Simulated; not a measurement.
# Sr2Ga2Pb2Se8, a composed functional: a self-consistent calculation at fixed positions

Program: an electronic-structure code (development build), plane waves with its own PAW datasets. The cell is a known structure type with other elements put in, at an estimated volume. It was generated, and needn't be a real material.

## Input

Lengths are in Å, energies in eV and positions fractional. Keys for the starting density, mixing and convergence are left out.

```yaml
crystal:
  lattice:
    - [-10.985734, 0.0, 0.0]
    - [0.0, -5.446288, 3.364245]
    - [0.0, 5.446288, 3.364245]
  atoms:
    - { symbol: Sr, position: [0.0, 0.2532, 0.2532] }
    - { symbol: Sr, position: [0.5, 0.2532, 0.2532] }
    - { symbol: Ga, position: [0.75, 0.5194, 0.9558] }
    - { symbol: Ga, position: [0.25, 0.9558, 0.5194] }
    - { symbol: Pb, position: [0.75, 0.86097, 0.52687] }
    - { symbol: Pb, position: [0.25, 0.52687, 0.86097] }
    - { symbol: Se, position: [0.92374, 0.72152, 0.18248] }
    - { symbol: Se, position: [0.07626, 0.18248, 0.72152] }
    - { symbol: Se, position: [0.57626, 0.72152, 0.18248] }
    - { symbol: Se, position: [0.42374, 0.18248, 0.72152] }
    - { symbol: Se, position: [0.75, 0.1446, 0.9624] }
    - { symbol: Se, position: [0.25, 0.9624, 0.1446] }
    - { symbol: Se, position: [0.75, 0.4286, 0.5574] }
    - { symbol: Se, position: [0.25, 0.5574, 0.4286] }
kpoints:
  mp_grid: { grid: [2, 3, 3], shift: [0.0, 0.0, 0.0] }
magnetization:
  spin_polarized: false
scf:
  occupations: { method: cold, width: 0.0426 }
  lower_state_search: "off"
hamiltonian:
  pseudopotentials: { kind: paw }
  xc: { exchange: { pbe: 0.19, rpbe: 0.81 }, correlation: vwn5 }
basis:
  ecutwfc: 420
```

## Result

- Free energy: -82977.8375 eV per cell, -5926.9884 eV per atom (its zero depends on the PAW datasets)
- Energy extrapolated to zero smearing: -82977.8369 eV per cell
- Valence electrons: 202
- k-points at the start of the run: 8
- Spin: not polarised

Electrons near each atom are the smooth valence density's integral over a sphere (radii in Å: Sr 1.40, Ga 1.40, Pb 1.40, Se 1.40). The spheres may overlap, only waves up to 11 Å⁻¹ are summed, and the values aren't ionic charges.

| Atom | Electrons |
|---|---|
| Sr 1 | 7.97 |
| Sr 2 | 7.97 |
| Ga 3 | 12.27 |
| Ga 4 | 12.27 |
| Pb 5 | 12.04 |
| Pb 6 | 12.04 |
| Se 7 | 15.11 |
| Se 8 | 15.11 |
| Se 9 | 15.11 |
| Se 10 | 15.11 |
| Se 11 | 15.19 |
| Se 12 | 15.19 |
| Se 13 | 15.13 |
| Se 14 | 15.13 |

Long-wave Fourier components of the smooth valence density, as its integral over the cell times exp(-iG·r), in electrons:

| h k l | d, Å | Re | Im |
|---|---|---|---|
| 0 0 1 | 5.724 | -1.44 | -7.08 |
| 0 1 0 | 5.724 | -1.44 | -7.08 |
| 2 0 0 | 5.493 | -54.2 | 0.00 |
| 0 1 -1 | 5.446 | -40.9 | 0.00 |
| 1 0 1 | 5.077 | 3.96 | 16.1 |
| 1 0 -1 | 5.077 | -3.96 | 16.1 |
| 1 1 0 | 5.077 | -3.96 | -16.1 |
| 1 -1 0 | 5.077 | 3.96 | -16.1 |
| 1 1 -1 | 4.880 | 8.69 | 0.00 |
| 1 -1 1 | 4.880 | -8.69 | 0.00 |
| 2 0 1 | 3.963 | 9.91 | -15.8 |
| 2 0 -1 | 3.963 | 9.91 | 15.8 |
| 2 1 0 | 3.963 | 9.91 | -15.8 |
| 2 -1 0 | 3.963 | 9.91 | 15.8 |

This state isn't known to be the ground state.
